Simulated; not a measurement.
# TmF3Rb, PBE +U with spin-orbit coupling: a self-consistent calculation at fixed positions

Program: an electronic-structure code (development build), plane waves with its own PAW datasets. The cell is a known structure type with other elements put in, at an estimated volume, with no exact symmetry. It was generated, and needn't be a real material.

## Input

Lengths are in Å, energies in eV and positions fractional. Keys for the starting density, mixing and convergence are left out.

```yaml
crystal:
  lattice:
    - [4.60206424, 0.0, 0.0]
    - [0.0, 4.60206424, 0.0]
    - [0.0, 0.0, 4.60206424]
  atoms:
    - { symbol: Tm, position: [0.00323789, 0.997501582, 0.997160547] }
    - { symbol: F, position: [0.499284027, 0.995054108, 0.002001309] }
    - { symbol: F, position: [0.00492991, 0.505785328, 0.992845871] }
    - { symbol: F, position: [0.992349073, 0.998945601, 0.4936059] }
    - { symbol: Rb, position: [0.506497319, 0.501410389, 0.506778169] }
kpoints:
  mp_grid: { grid: [4, 4, 4], shift: [0.5, 0.5, 0.5] }
magnetization:
  noncollinear: true
  spin_orbit: true
scf:
  occupations: { method: fermi_dirac }
hamiltonian:
  pseudopotentials: { kind: paw_fr }
  xc: pbe
  hubbard:
    projectors: all-electron-ortho-atomic
    sites: [{ species: Tm, l: f, u_eff: 2.6 }]
basis:
  ecutwfc: 420
```

## Result

- Free energy: -18626.8996 eV per cell, -3725.3799 eV per atom (its zero depends on the PAW datasets)
- Energy extrapolated to zero smearing: -18626.8293 eV per cell
- Valence electrons: 53
- k-points at the start of the run: 32
- Spin: spinor wavefunctions, with every site's spin moment under 0.01 μB

Electrons near each atom are the smooth valence density's integral over a sphere (radii in Å: Tm 1.40, F 0.96, Rb 1.40). The spheres may overlap, only waves up to 11 Å⁻¹ are summed, and the values aren't ionic charges.

| Atom | Electrons |
|---|---|
| Tm 1 | 20.90 |
| F 2 | 6.70 |
| F 3 | 6.70 |
| F 4 | 6.70 |
| Rb 5 | 7.45 |

Eigenvalues of the Hubbard occupation matrices (spin and orbital together):

- Tm 1 4f: 0.39 0.39 1.00 1.00 1.00 1.00 1.00 1.00 1.00 1.00 1.00 1.00 1.00 1.00

Long-wave Fourier components of the smooth valence density, as its integral over the cell times exp(-iG·r), in electrons:

| h k l | d, Å | Re | Im |
|---|---|---|---|
| 0 0 1 | 4.602 | 19.3 | 0.55 |
| 0 1 0 | 4.602 | 19.3 | 0.83 |
| 1 0 0 | 4.602 | 19.3 | -0.05 |
| 0 1 1 | 3.254 | 15.4 | 0.11 |
| 0 1 -1 | 3.254 | 15.4 | 1.03 |
| 1 0 1 | 3.254 | 15.4 | -0.81 |
| 1 0 -1 | 3.254 | 15.4 | -1.21 |
| 1 1 0 | 3.254 | 15.4 | 0.19 |
| 1 -1 0 | 3.254 | 15.4 | -0.38 |
| 1 1 1 | 2.657 | -4.10 | 0.03 |
| 1 1 -1 | 2.657 | -4.10 | -0.06 |
| 1 -1 1 | 2.657 | -4.10 | -0.48 |
| 1 -1 -1 | 2.657 | -4.15 | -0.56 |
| 0 0 2 | 2.301 | 29.8 | 0.93 |

A later search on this cell and these settings reached a state 143 meV per atom lower, so the state above isn't the ground state. An open f shell has many self-consistent states, and a run often ends in a higher one.
